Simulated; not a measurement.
# Ru3Gd, PBE: a self-consistent calculation at fixed positions

Program: an electronic-structure code (development build), plane waves with its own PAW datasets. The cell is a known structure type with other elements put in, then strained and with its atoms displaced. It was generated, and needn't be a real material.

## Input

Lengths are in Å, energies in eV and positions fractional. Keys for the starting density, mixing and convergence are left out.

```yaml
crystal:
  lattice:
    - [4.074261, -0.009434, -0.014941]
    - [-0.009434, 4.202437, 0.077218]
    - [-0.014941, 0.077218, 4.182362]
  atoms:
    - { symbol: Ru, position: [0.015882, 0.509246, 0.512233] }
    - { symbol: Ru, position: [0.50103, 0.985512, 0.461028] }
    - { symbol: Ru, position: [0.511579, 0.531395, 0.005625] }
    - { symbol: Gd, position: [0.992518, 0.007554, 0.967874] }
kpoints:
  mp_grid: { grid: [5, 4, 4], shift: [0.5, 0.5, 0.0] }
magnetization:
  spin_polarized: false
scf:
  occupations: { method: fermi_dirac }
  lower_state_search: "off"
hamiltonian:
  pseudopotentials: { kind: paw }
  xc: pbe
basis:
  ecutwfc: 420
```

## Result

- Free energy: -26960.5326 eV per cell, -6740.1331 eV per atom (its zero depends on the PAW datasets)
- Energy extrapolated to zero smearing: -26960.1673 eV per cell
- Valence electrons: 66
- k-points at the start of the run: 40
- Spin: not polarised

Electrons near each atom are the smooth valence density's integral over a sphere (radii in Å: Ru 1.40, Gd 1.40). The spheres may overlap, only waves up to 11 Å⁻¹ are summed, and the values aren't ionic charges.

| Atom | Electrons |
|---|---|
| Ru 1 | 14.97 |
| Ru 2 | 14.99 |
| Ru 3 | 14.99 |
| Gd 4 | 16.13 |

Long-wave Fourier components of the smooth valence density, as its integral over the cell times exp(-iG·r), in electrons:

| h k l | d, Å | Re | Im |
|---|---|---|---|
| 0 1 0 | 4.200 | 1.30 | 3.60 |
| 0 0 1 | 4.180 | 1.23 | 0.22 |
| 1 0 0 | 4.074 | 1.04 | 0.37 |
| 0 1 1 | 3.019 | 1.47 | -0.65 |
| 1 -1 0 | 2.931 | 0.80 | 3.47 |
| 1 0 -1 | 2.928 | 0.45 | -3.38 |
| 1 1 0 | 2.918 | 0.67 | -1.83 |
| 0 1 -1 | 2.910 | 0.78 | 0.61 |
| 1 0 1 | 2.907 | 0.48 | 7.42 |
| 1 -1 -1 | 2.435 | 30.9 | -1.99 |
| 1 1 1 | 2.416 | 30.0 | 0.08 |
| 1 1 -1 | 2.370 | 29.9 | -5.15 |
| 1 -1 1 | 2.366 | 29.8 | 3.26 |
| 0 2 0 | 2.100 | 25.0 | -2.61 |

This state isn't known to be the ground state.
